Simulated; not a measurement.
# IrLi6In, PBE: a self-consistent calculation at fixed positions

Program: an electronic-structure code (development build), plane waves with its own PAW datasets. The system is an isolated atom, molecule or cluster in a periodic box.

## Input

Lengths are in Å, energies in eV and positions fractional. Keys for the starting density, mixing and convergence are left out.

```yaml
crystal:
  lattice:
    - [15.892574, 0.0, 0.0]
    - [0.0, 15.269436, 0.0]
    - [0.0, 0.0, 15.31234]
  atoms:
    - { symbol: Ir, position: [0.497890323, 0.499468681, 0.496122707] }
    - { symbol: Li, position: [0.41496139, 0.343638751, 0.524457534] }
    - { symbol: Li, position: [0.330164883, 0.518079628, 0.467530155] }
    - { symbol: Li, position: [0.43489358, 0.622647528, 0.628382086] }
    - { symbol: Li, position: [0.580162803, 0.656361249, 0.48386915] }
    - { symbol: In, position: [0.605284219, 0.594506883, 0.657324089] }
    - { symbol: Li, position: [0.669835117, 0.478963039, 0.533412246] }
    - { symbol: Li, position: [0.475304772, 0.559811748, 0.342675911] }
kpoints:
  mp_grid: { grid: [1, 1, 1], shift: [0.0, 0.0, 0.0] }
magnetization:
  spin_polarized: false
scf:
  occupations: { method: fermi_dirac }
  lower_state_search: "off"
hamiltonian:
  pseudopotentials: { kind: paw }
  xc: pbe
total_charge: -1
basis:
  ecutwfc: 420
```

## Result

- Free energy: -18756.5337 eV per cell, -2344.5667 eV per atom (its zero depends on the PAW datasets)
- Energy extrapolated to zero smearing: -18756.4218 eV per cell
- Valence electrons: 49
- k-points at the start of the run: 1
- Spin: not polarised

Electrons near each atom are the smooth valence density's integral over a sphere (radii in Å: Ir 1.40, Li 1.40, In 1.40). The spheres may overlap, only waves up to 11 Å⁻¹ are summed, and the values aren't ionic charges.

| Atom | Electrons |
|---|---|
| Ir 1 | 15.65 |
| Li 2 | 2.35 |
| Li 3 | 2.40 |
| Li 4 | 2.39 |
| Li 5 | 2.47 |
| In 6 | 11.33 |
| Li 7 | 2.42 |
| Li 8 | 2.47 |

Long-wave Fourier components of the smooth valence density, as its integral over the cell times exp(-iG·r), in electrons:

| h k l | d, Å | Re | Im |
|---|---|---|---|
| 1 0 0 | 15.893 | -40.7 | 5.98 |
| 0 0 1 | 15.312 | -39.2 | 10.1 |
| 0 1 0 | 15.269 | -41.5 | 10.2 |
| 1 0 1 | 11.027 | 26.1 | -10.4 |
| 1 0 -1 | 11.027 | 39.7 | 4.65 |
| 1 1 0 | 11.011 | 29.5 | -13.2 |
| 1 -1 0 | 11.011 | 39.9 | 3.46 |
| 0 1 1 | 10.812 | 28.0 | -13.4 |
| 0 1 -1 | 10.812 | 39.4 | 1.91 |
| 1 1 1 | 8.940 | -14.9 | 9.45 |
| 1 1 -1 | 8.940 | -35.3 | 4.69 |
| 1 -1 1 | 8.940 | -30.4 | 6.36 |
| 1 -1 -1 | 8.940 | -33.3 | -11.1 |
| 2 0 0 | 7.946 | 23.1 | -8.39 |

This state isn't known to be the ground state.
